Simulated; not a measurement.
# Cu4SeSi2S7, PBE: a self-consistent calculation at fixed positions

Program: an electronic-structure code (development build), plane waves with its own PAW datasets. The cell is a known structure type with other elements put in, then strained and with its atoms displaced. It was generated, and needn't be a real material.

## Input

Lengths are in Å, energies in eV and positions fractional. Keys for the starting density, mixing and convergence are left out.

```yaml
crystal:
  lattice:
    - [0.042034, 5.458801, -0.007164]
    - [5.944898, -2.683708, 0.048977]
    - [1.215237, 0.020676, -8.308721]
  atoms:
    - { symbol: Cu, position: [0.717194, 0.433993, 0.862618] }
    - { symbol: Cu, position: [0.294305, 0.581377, 0.138502] }
    - { symbol: Se, position: [0.998907, 0.002168, 0.012278] }
    - { symbol: Cu, position: [0.138596, 0.270968, 0.582541] }
    - { symbol: Cu, position: [0.865719, 0.728338, 0.435803] }
    - { symbol: Si, position: [0.43191, 0.864827, 0.71629] }
    - { symbol: Si, position: [0.574218, 0.146962, 0.291476] }
    - { symbol: S, position: [0.05163, 0.567558, 0.644778] }
    - { symbol: S, position: [0.473886, 0.417089, 0.347499] }
    - { symbol: S, position: [0.311691, 0.101641, 0.787436] }
    - { symbol: S, position: [0.203393, 0.882667, 0.210362] }
    - { symbol: S, position: [0.624185, 0.72107, 0.908129] }
    - { symbol: S, position: [0.87679, 0.26422, 0.092057] }
    - { symbol: S, position: [0.728971, 0.01356, 0.504163] }
kpoints:
  mp_grid: { grid: [4, 3, 2], shift: [0.0, 0.5, 0.0] }
magnetization:
  spin_polarized: false
scf:
  occupations: { method: fermi_dirac }
  lower_state_search: "off"
hamiltonian:
  pseudopotentials: { kind: paw }
  xc: pbe
basis:
  ecutwfc: 420
```

## Result

- Free energy: -39557.6189 eV per cell, -2825.5442 eV per atom (its zero depends on the PAW datasets)
- Energy extrapolated to zero smearing: -39557.6144 eV per cell
- Valence electrons: 142
- k-points at the start of the run: 14
- Spin: not polarised

Electrons near each atom are the smooth valence density's integral over a sphere (radii in Å: Cu 1.40, Se 1.40, Si 1.40, S 1.32). The spheres may overlap, only waves up to 11 Å⁻¹ are summed, and the values aren't ionic charges.

| Atom | Electrons |
|---|---|
| Cu 1 | 18.57 |
| Cu 2 | 18.49 |
| Se 3 | 15.30 |
| Cu 4 | 18.60 |
| Cu 5 | 18.46 |
| Si 6 | 3.79 |
| Si 7 | 3.84 |
| S 8 | 5.40 |
| S 9 | 5.46 |
| S 10 | 5.58 |
| S 11 | 5.50 |
| S 12 | 5.50 |
| S 13 | 5.53 |
| S 14 | 5.53 |

Long-wave Fourier components of the smooth valence density, as its integral over the cell times exp(-iG·r), in electrons:

| h k l | d, Å | Re | Im |
|---|---|---|---|
| 0 0 1 | 8.318 | 4.17 | 0.71 |
| 0 1 0 | 5.909 | -16.2 | 0.69 |
| 0 1 1 | 5.163 | 18.6 | -0.84 |
| 1 0 0 | 4.984 | 22.2 | 0.22 |
| 1 -1 0 | 4.928 | 22.6 | -0.87 |
| 0 1 -1 | 4.533 | -22.3 | 1.99 |
| 1 0 1 | 4.394 | -21.7 | 1.44 |
| 1 -1 -1 | 4.345 | -20.7 | 0.30 |
| 1 0 -1 | 4.165 | 0.87 | -1.35 |
| 0 0 2 | 4.159 | 21.3 | -4.43 |
| 1 -1 1 | 4.141 | 2.07 | 0.96 |
| 0 1 2 | 3.644 | 1.33 | -0.34 |
| 1 0 2 | 3.292 | -21.5 | -0.06 |
| 1 -1 -2 | 3.267 | -22.7 | -0.09 |

This state isn't known to be the ground state.
